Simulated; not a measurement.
# MoO6CoSr2, r2SCAN: a self-consistent calculation at fixed positions

Program: an electronic-structure code (development build), plane waves with its own PAW datasets. The cell is strained, with displaced atoms. It was generated, and needn't be a real material.

## Input

Lengths are in Å, energies in eV and positions fractional. Keys for the starting density, mixing and convergence are left out.

```yaml
crystal:
  lattice:
    - [-0.003848, 3.994313, 3.980698]
    - [3.999238, 0.016139, 3.960711]
    - [4.002302, 3.977389, 0.013076]
  atoms:
    - { symbol: Mo, position: [0.010827, 0.98643, 0.003561] }
    - { symbol: O, position: [0.75431, 0.266095, 0.218441] }
    - { symbol: O, position: [0.251952, 0.747233, 0.237406] }
    - { symbol: O, position: [0.250493, 0.750016, 0.766949] }
    - { symbol: O, position: [0.769542, 0.250024, 0.735011] }
    - { symbol: O, position: [0.243941, 0.261953, 0.753677] }
    - { symbol: O, position: [0.736418, 0.729298, 0.281866] }
    - { symbol: Co, position: [0.499365, 0.526474, 0.499727] }
    - { symbol: Sr, position: [0.235865, 0.265587, 0.257823] }
    - { symbol: Sr, position: [0.778255, 0.735613, 0.739889] }
kpoints:
  mp_grid: { grid: [4, 4, 4], shift: [0.0, 0.5, 0.5] }
magnetization:
  spin_polarized: false
scf:
  occupations: { method: fermi_dirac }
  lower_state_search: "off"
hamiltonian:
  pseudopotentials: { kind: paw }
  xc: r2scan
basis:
  ecutwfc: 500
```

## Result

- Free energy: -20628.5443 eV per cell, -2062.8544 eV per atom (its zero depends on the PAW datasets)
- Energy extrapolated to zero smearing: -20628.4643 eV per cell
- Valence electrons: 87
- k-points at the start of the run: 32
- Spin: not polarised

Electrons near each atom are the smooth valence density's integral over a sphere (radii in Å: Mo 1.40, O 0.95, Co 1.39, Sr 1.40). The spheres may overlap, only waves up to 11 Å⁻¹ are summed, and the values aren't ionic charges.

| Atom | Electrons |
|---|---|
| Mo 1 | 13.28 |
| O 2 | 5.69 |
| O 3 | 5.75 |
| O 4 | 5.77 |
| O 5 | 5.70 |
| O 6 | 5.70 |
| O 7 | 5.77 |
| Co 8 | 17.31 |
| Sr 9 | 8.00 |
| Sr 10 | 8.00 |

Long-wave Fourier components of the smooth valence density, as the integral over the cell of the density times exp(-iG·r), in electrons:

| h k l | d, Å | Re | Im |
|---|---|---|---|
| 1 0 0 | 4.613 | -2.02 | -0.82 |
| 1 1 1 | 4.607 | -2.68 | 2.25 |
| 0 0 1 | 4.587 | -4.46 | -0.06 |
| 0 1 0 | 4.582 | -7.17 | 3.16 |
| 0 1 1 | 4.003 | 21.5 | -1.58 |
| 1 0 1 | 3.978 | 21.4 | -0.71 |
| 1 1 0 | 3.964 | 21.3 | -3.71 |
| 1 -1 0 | 2.822 | 18.5 | 1.29 |
| 1 1 2 | 2.821 | 19.0 | -4.79 |
| 2 1 1 | 2.820 | 18.7 | -3.44 |
| 1 0 -1 | 2.819 | 19.0 | -3.04 |
| 1 2 1 | 2.814 | 18.2 | -2.82 |
| 0 1 -1 | 2.796 | 18.6 | -2.68 |
| 1 -1 -1 | 2.413 | -7.56 | -2.61 |

This state isn't known to be the ground state. Spin polarisation was switched off, and a magnetic state may lie much lower.
